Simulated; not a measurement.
# BeTe, PBEsol: a self-consistent calculation at fixed positions

Program: an electronic-structure code (development build), plane waves with its own PAW datasets. The cell is strained, with displaced atoms. It was generated, and needn't be a real material.

## Input

Lengths are in Å, energies in eV and positions fractional. Keys for the starting density, mixing and convergence are left out.

```yaml
crystal:
  lattice:
    - [0.03739, 2.862779, 2.857643]
    - [2.876078, 0.040869, 2.854164]
    - [2.91278, 2.896002, 0.004167]
  atoms:
    - { symbol: Be, position: [0.989721, 0.008502, 0.998246] }
    - { symbol: Te, position: [0.258626, 0.268558, 0.216181] }
kpoints:
  mp_grid: { grid: [6, 6, 5], shift: [0.5, 0.0, 0.0] }
magnetization:
  spin_polarized: false
scf:
  occupations: { method: fermi_dirac }
  lower_state_search: "off"
hamiltonian:
  pseudopotentials: { kind: paw }
  xc: pbesol
basis:
  ecutwfc: 420
```

## Result

- Free energy: -6992.4885 eV per cell, -3496.2442 eV per atom (its zero depends on the PAW datasets)
- Energy extrapolated to zero smearing: -6992.4885 eV per cell
- Valence electrons: 18
- k-points at the start of the run: 90
- Spin: not polarised

Electrons near each atom are the smooth valence density's integral over a sphere (radii in Å: Be 1.31, Te 1.40). The spheres may overlap, only waves up to 11 Å⁻¹ are summed, and the values aren't ionic charges.

| Atom | Electrons |
|---|---|
| Be 1 | 1.81 |
| Te 2 | 14.25 |

Long-wave Fourier components of the smooth valence density, as its integral over the cell times exp(-iG·r), in electrons:

| h k l | d, Å | Re | Im |
|---|---|---|---|
| 1 1 1 | 3.337 | 0.26 | 10.3 |
| 0 0 1 | 3.331 | 2.84 | -10.0 |
| 1 0 0 | 3.280 | 0.11 | -10.1 |
| 0 1 0 | 3.274 | -0.52 | -10.1 |
| 0 1 1 | 2.875 | -8.56 | -0.89 |
| 1 0 1 | 2.858 | -8.45 | -1.39 |
| 1 1 0 | 2.854 | -8.42 | 1.55 |
| 1 1 2 | 2.054 | 6.06 | 1.55 |
| 1 2 1 | 2.026 | 6.08 | -0.44 |
| 1 0 -1 | 2.025 | 5.90 | -1.58 |
| 2 1 1 | 2.022 | 6.07 | -0.06 |
| 0 1 -1 | 2.017 | 5.76 | -1.94 |
| 1 -1 0 | 2.001 | 5.96 | 0.38 |
| 1 2 2 | 1.744 | 0.59 | -4.82 |

This state isn't known to be the ground state.
